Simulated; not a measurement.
# S8Sn4Ba4, PBE: a self-consistent calculation at fixed positions

Program: an electronic-structure code (development build), plane waves with its own PAW datasets. The cell is a slab in vacuum. It was generated, and needn't be a real material.

## Input

Lengths are in Å, energies in eV and positions fractional. Keys for the starting density, mixing and convergence are left out.

```yaml
crystal:
  lattice:
    - [11.86892, 0.0, 0.0]
    - [0.527246, 6.007044, 0.0]
    - [0.0, 0.0, 13.583012]
  atoms:
    - { symbol: S, position: [0.134185, 0.152937, 0.376731] }
    - { symbol: S, position: [0.627753, 0.144109, 0.263209] }
    - { symbol: S, position: [0.882053, 0.641161, 0.263387] }
    - { symbol: S, position: [0.386724, 0.644521, 0.375693] }
    - { symbol: S, position: [0.339052, 0.342596, 0.132194] }
    - { symbol: S, position: [0.835517, 0.088113, 0.069766] }
    - { symbol: S, position: [0.659004, 0.583761, 0.067975] }
    - { symbol: S, position: [0.160489, 0.852046, 0.130145] }
    - { symbol: Sn, position: [0.133535, 0.254524, 0.115431] }
    - { symbol: Sn, position: [0.63203, 0.182955, 0.08153] }
    - { symbol: Sn, position: [0.874422, 0.670255, 0.086813] }
    - { symbol: Sn, position: [0.370415, 0.759279, 0.115895] }
    - { symbol: Ba, position: [0.387368, 0.149051, 0.348764] }
    - { symbol: Ba, position: [0.886679, 0.13807, 0.299166] }
    - { symbol: Ba, position: [0.625029, 0.647229, 0.2966] }
    - { symbol: Ba, position: [0.129693, 0.653239, 0.340088] }
kpoints:
  mp_grid: { grid: [2, 3, 1], shift: [0.0, 0.0, 0.0] }
magnetization:
  spin_polarized: false
scf:
  occupations: { method: fermi_dirac, width: 0.0382 }
  lower_state_search: "off"
hamiltonian:
  pseudopotentials: { kind: paw }
  xc: pbe
basis:
  ecutwfc: 420
```

## Result

- Free energy: -55127.9887 eV per cell, -3445.4993 eV per atom (its zero depends on the PAW datasets)
- Energy extrapolated to zero smearing: -55127.9887 eV per cell
- Valence electrons: 144
- k-points at the start of the run: 4
- Spin: not polarised

Electrons near each atom are the smooth valence density's integral over a sphere (radii in Å: S 1.32, Sn 1.40, Ba 1.40). The spheres may overlap, only waves up to 11 Å⁻¹ are summed, and the values aren't ionic charges.

| Atom | Electrons |
|---|---|
| S 1 | 5.29 |
| S 2 | 5.43 |
| S 3 | 5.45 |
| S 4 | 5.30 |
| S 5 | 5.28 |
| S 6 | 5.36 |
| S 7 | 5.30 |
| S 8 | 5.36 |
| Sn 9 | 12.13 |
| Sn 10 | 12.29 |
| Sn 11 | 12.22 |
| Sn 12 | 12.06 |
| Ba 13 | 7.39 |
| Ba 14 | 7.38 |
| Ba 15 | 7.40 |
| Ba 16 | 7.38 |

Long-wave Fourier components of the smooth valence density, as its integral over the cell times exp(-iG·r), in electrons:

| h k l | d, Å | Re | Im |
|---|---|---|---|
| 0 0 1 | 13.583 | 37.0 | -98.1 |
| 1 0 0 | 11.823 | -0.54 | -0.48 |
| 1 0 1 | 8.918 | -1.94 | 12.5 |
| 1 0 -1 | 8.918 | 3.21 | 12.7 |
| 0 0 2 | 6.792 | -8.12 | -28.4 |
| 0 1 0 | 6.007 | -0.17 | -0.65 |
| 2 0 0 | 5.912 | -9.40 | -0.35 |
| 1 0 2 | 5.889 | 4.33 | -0.03 |
| 1 0 -2 | 5.889 | -6.39 | 2.18 |
| 1 1 0 | 5.555 | -0.03 | -0.50 |
| 0 1 1 | 5.494 | -0.36 | -0.27 |
| 0 1 -1 | 5.494 | -0.74 | -0.55 |
| 2 0 1 | 5.421 | -9.67 | 4.08 |
| 2 0 -1 | 5.421 | -9.65 | -5.38 |

This state isn't known to be the ground state.
